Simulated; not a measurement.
# Ba2Hg2Ge2Se8, a composed functional: a self-consistent calculation at fixed positions

Program: an electronic-structure code (development build), plane waves with its own PAW datasets. The cell is strained, with displaced atoms. It was generated, and needn't be a real material.

## Input

Lengths are in Å, energies in eV and positions fractional. Keys for the starting density, mixing and convergence are left out.

```yaml
crystal:
  lattice:
    - [-11.524073, 0.238268, -0.022293]
    - [0.123405, -5.348518, 3.17318]
    - [-0.110164, 5.364438, 3.199455]
  atoms:
    - { symbol: Ba, position: [0.001324, 0.017135, 0.994983] }
    - { symbol: Ba, position: [0.493982, 0.003588, 0.99616] }
    - { symbol: Hg, position: [0.750336, 0.599447, 0.25724] }
    - { symbol: Hg, position: [0.248587, 0.255489, 0.614181] }
    - { symbol: Ge, position: [0.747341, 0.254637, 0.701637] }
    - { symbol: Ge, position: [0.251944, 0.7113, 0.280222] }
    - { symbol: Se, position: [0.421993, 0.925335, 0.467747] }
    - { symbol: Se, position: [0.582336, 0.482286, 0.925359] }
    - { symbol: Se, position: [0.083748, 0.924348, 0.473676] }
    - { symbol: Se, position: [0.915174, 0.464889, 0.933412] }
    - { symbol: Se, position: [0.753299, 0.88238, 0.695283] }
    - { symbol: Se, position: [0.254649, 0.697318, 0.905666] }
    - { symbol: Se, position: [0.746287, 0.1878, 0.305745] }
    - { symbol: Se, position: [0.254766, 0.315573, 0.185635] }
kpoints:
  mp_grid: { grid: [2, 4, 4], shift: [0.5, 0.5, 0.0] }
magnetization:
  spin_polarized: false
scf:
  occupations: { method: fermi_dirac }
  lower_state_search: "off"
hamiltonian:
  pseudopotentials: { kind: paw }
  xc: { exchange: rpw86, correlation: pbe }
basis:
  ecutwfc: 420
```

## Result

- Free energy: -92483.3275 eV per cell, -6605.9520 eV per atom (its zero depends on the PAW datasets)
- Energy extrapolated to zero smearing: -92483.3273 eV per cell
- Valence electrons: 216
- k-points at the start of the run: 16
- Spin: not polarised

Electrons near each atom are the smooth valence density's integral over a sphere (radii in Å: Ba 1.40, Hg 1.40, Ge 1.40, Se 1.40). The spheres may overlap, only waves up to 11 Å⁻¹ are summed, and the values aren't ionic charges.

| Atom | Electrons |
|---|---|
| Ba 1 | 7.36 |
| Ba 2 | 7.37 |
| Hg 3 | 18.71 |
| Hg 4 | 18.66 |
| Ge 5 | 13.23 |
| Ge 6 | 13.38 |
| Se 7 | 15.09 |
| Se 8 | 15.06 |
| Se 9 | 15.12 |
| Se 10 | 15.11 |
| Se 11 | 15.19 |
| Se 12 | 15.19 |
| Se 13 | 15.11 |
| Se 14 | 15.14 |

Long-wave Fourier components of the smooth valence density, as its integral over the cell times exp(-iG·r), in electrons:

| h k l | d, Å | Re | Im |
|---|---|---|---|
| 1 0 0 | 11.516 | -1.55 | 0.06 |
| 2 0 0 | 5.758 | -72.8 | 1.37 |
| 0 0 1 | 5.488 | -0.42 | -3.91 |
| 0 1 0 | 5.464 | -1.18 | -3.28 |
| 0 1 -1 | 5.353 | -53.7 | -3.83 |
| 1 0 1 | 4.990 | -8.92 | 10.2 |
| 1 -1 0 | 4.985 | -8.79 | -9.32 |
| 1 -1 1 | 4.935 | -17.1 | 6.04 |
| 1 0 -1 | 4.920 | 8.54 | 8.81 |
| 1 1 0 | 4.889 | 9.62 | -12.1 |
| 1 1 -1 | 4.777 | 16.2 | -0.62 |
| 2 -1 0 | 4.014 | 20.8 | -13.3 |
| 2 0 1 | 4.009 | 20.0 | 15.9 |
| 2 -1 1 | 4.006 | -5.15 | -0.15 |

This state isn't known to be the ground state.
